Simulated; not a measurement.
# Ni2ScSn, a composed functional: a self-consistent calculation at fixed positions

Program: an electronic-structure code (development build), plane waves with its own PAW datasets. The cell is a known structure type with other elements put in, then strained and with its atoms displaced. It was generated, and needn't be a real material.

## Input

Lengths are in Å, energies in eV and positions fractional. Keys for the starting density, mixing and convergence are left out.

```yaml
crystal:
  lattice:
    - [-0.002299, 3.137114, 3.1234]
    - [3.170425, -0.03357, 3.15467]
    - [3.156763, 3.154722, -0.019907]
  atoms:
    - { symbol: Ni, position: [0.221554, 0.266124, 0.255385], spin: 2.0 }
    - { symbol: Ni, position: [0.701126, 0.800532, 0.741984], spin: -2.0 }
    - { symbol: Sc, position: [0.489644, 0.472297, 0.531213], spin: 0.0 }
    - { symbol: Sn, position: [0.980422, 0.065078, 0.993882], spin: 0.0 }
kpoints:
  mp_grid: { grid: [5, 5, 5], shift: [0, 0, 0] }
magnetization:
  spin_polarized: true
scf:
  occupations: { method: fermi_dirac }
hamiltonian:
  pseudopotentials: { kind: paw }
  xc:
    exchange: pbe
    correlation: pbe
    exx: [{ coeff: 0.235, omega: 0.585 }, { coeff: 0.129 }]
basis:
  ecutwfc: 420
```

## Result

- Free energy: -19841.5122 eV per cell, -4960.3781 eV per atom (its zero depends on the PAW datasets)
- Energy extrapolated to zero smearing: -19841.4882 eV per cell
- Valence electrons: 61
- k-points at the start of the run: 63
- Spin: collinear
- Total spin moment of the cell: about 0.1 μB

Electrons near each atom are the smooth valence density's integral over a sphere (radii in Å: Ni 1.38, Sc 1.40, Sn 1.40). The spheres may overlap, only waves up to 11 Å⁻¹ are summed, and the values aren't ionic charges. The spin moments are the program's own, from other spheres that don't overlap.

| Atom | Electrons | Spin moment, μB |
|---|---|---|
| Ni 1 | 17.77 | 0.04 |
| Ni 2 | 17.77 | 0.04 |
| Sc 3 | 9.64 | 0.00 |
| Sn 4 | 12.45 | 0.01 |

Long-wave Fourier components of the smooth valence density, as the integral over the cell of the density times exp(-iG·r), in electrons:

| h k l | d, Å | Re | Im |
|---|---|---|---|
| 0 1 0 | 3.678 | 4.69 | -5.77 |
| 0 0 1 | 3.657 | 1.07 | 1.79 |
| 1 0 0 | 3.629 | 0.27 | 0.23 |
| 1 1 1 | 3.626 | 1.84 | -2.63 |
| 0 1 1 | 3.165 | -13.0 | 2.38 |
| 1 0 1 | 3.162 | -12.1 | -6.48 |
| 1 1 0 | 3.149 | -13.5 | -1.79 |
| 0 1 -1 | 2.250 | 32.0 | -5.86 |
| 1 -1 0 | 2.243 | 30.2 | 12.5 |
| 1 2 1 | 2.236 | 31.8 | -6.46 |
| 1 1 2 | 2.231 | 33.3 | -0.78 |
| 1 0 -1 | 2.228 | 32.7 | 7.03 |
| 2 1 1 | 2.213 | 32.2 | 6.17 |
| 1 -1 1 | 1.918 | -3.37 | 1.87 |

This state isn't known to be the ground state.
